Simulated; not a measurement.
# Ag3Fe2STe6, PBE: a self-consistent calculation at fixed positions

Program: an electronic-structure code (development build), plane waves with its own PAW datasets. The cell is a crystal's, with a point defect. It was generated, and needn't be a real material.

## Input

Lengths are in Å, energies in eV and positions fractional. Keys for the starting density, mixing and convergence are left out.

```yaml
crystal:
  lattice:
    - [3.757072, 6.618242, 0.0321]
    - [-3.752161, 6.615407, 0.04588]
    - [-0.010317, 0.033707, 5.648599]
  atoms:
    - { symbol: Ag, position: [0.028026, 0.975397, 0.98803] }
    - { symbol: Fe, position: [0.524488, 0.476077, 0.503417] }
    - { symbol: S, position: [0.004986, 0.487158, 0.489897] }
    - { symbol: Fe, position: [0.504401, 0.003368, 0.482562] }
    - { symbol: Te, position: [0.17045, 0.654506, 0.743234] }
    - { symbol: Te, position: [0.164769, 0.159566, 0.758866] }
    - { symbol: Te, position: [0.660118, 0.174769, 0.742295] }
    - { symbol: Te, position: [0.829736, 0.336237, 0.251097] }
    - { symbol: Te, position: [0.333861, 0.816478, 0.256274] }
    - { symbol: Te, position: [0.831749, 0.821393, 0.260754] }
    - { symbol: Ag, position: [0.320834, 0.335954, 0.244325] }
    - { symbol: Ag, position: [0.654154, 0.683603, 0.745656] }
kpoints:
  mp_grid: { grid: [3, 3, 3], shift: [0.0, 0.0, 0.5] }
magnetization:
  spin_polarized: false
scf:
  occupations: { method: fermi_dirac }
  lower_state_search: "off"
hamiltonian:
  pseudopotentials: { kind: paw }
  xc: pbe
basis:
  ecutwfc: 420
```

## Result

- Free energy: -74508.4107 eV per cell, -6209.0342 eV per atom (its zero depends on the PAW datasets)
- Energy extrapolated to zero smearing: -74508.1848 eV per cell
- Valence electrons: 191
- k-points at the start of the run: 14
- Spin: not polarised

Electrons near each atom are the smooth valence density's integral over a sphere (radii in Å: Ag 1.40, Fe 1.40, S 1.32, Te 1.40). The spheres may overlap, only waves up to 11 Å⁻¹ are summed, and the values aren't ionic charges.

| Atom | Electrons |
|---|---|
| Ag 1 | 18.52 |
| Fe 2 | 15.87 |
| S 3 | 5.43 |
| Fe 4 | 15.69 |
| Te 5 | 14.12 |
| Te 6 | 14.14 |
| Te 7 | 14.13 |
| Te 8 | 14.12 |
| Te 9 | 14.12 |
| Te 10 | 14.12 |
| Ag 11 | 18.00 |
| Ag 12 | 17.96 |

Long-wave Fourier components of the smooth valence density, as its integral over the cell times exp(-iG·r), in electrons:

| h k l | d, Å | Re | Im |
|---|---|---|---|
| 1 1 0 | 6.617 | 8.10 | -0.21 |
| 1 0 0 | 6.533 | -11.8 | -1.99 |
| 0 1 0 | 6.529 | 6.86 | 1.40 |
| 0 0 1 | 5.648 | -18.6 | -0.29 |
| 1 1 1 | 4.321 | 23.7 | 1.81 |
| 0 1 1 | 4.291 | 13.5 | 5.10 |
| 1 0 1 | 4.278 | 32.8 | -7.00 |
| 1 1 -1 | 4.271 | 12.7 | -5.18 |
| 1 0 -1 | 4.267 | 42.8 | -6.64 |
| 0 1 -1 | 4.253 | 23.7 | 0.00 |
| 2 1 0 | 3.805 | 17.6 | -1.77 |
| 1 2 0 | 3.802 | -1.05 | -2.45 |
| 1 -1 0 | 3.755 | 16.3 | -4.28 |
| 2 2 0 | 3.308 | 0.64 | -4.67 |

This state isn't known to be the ground state.
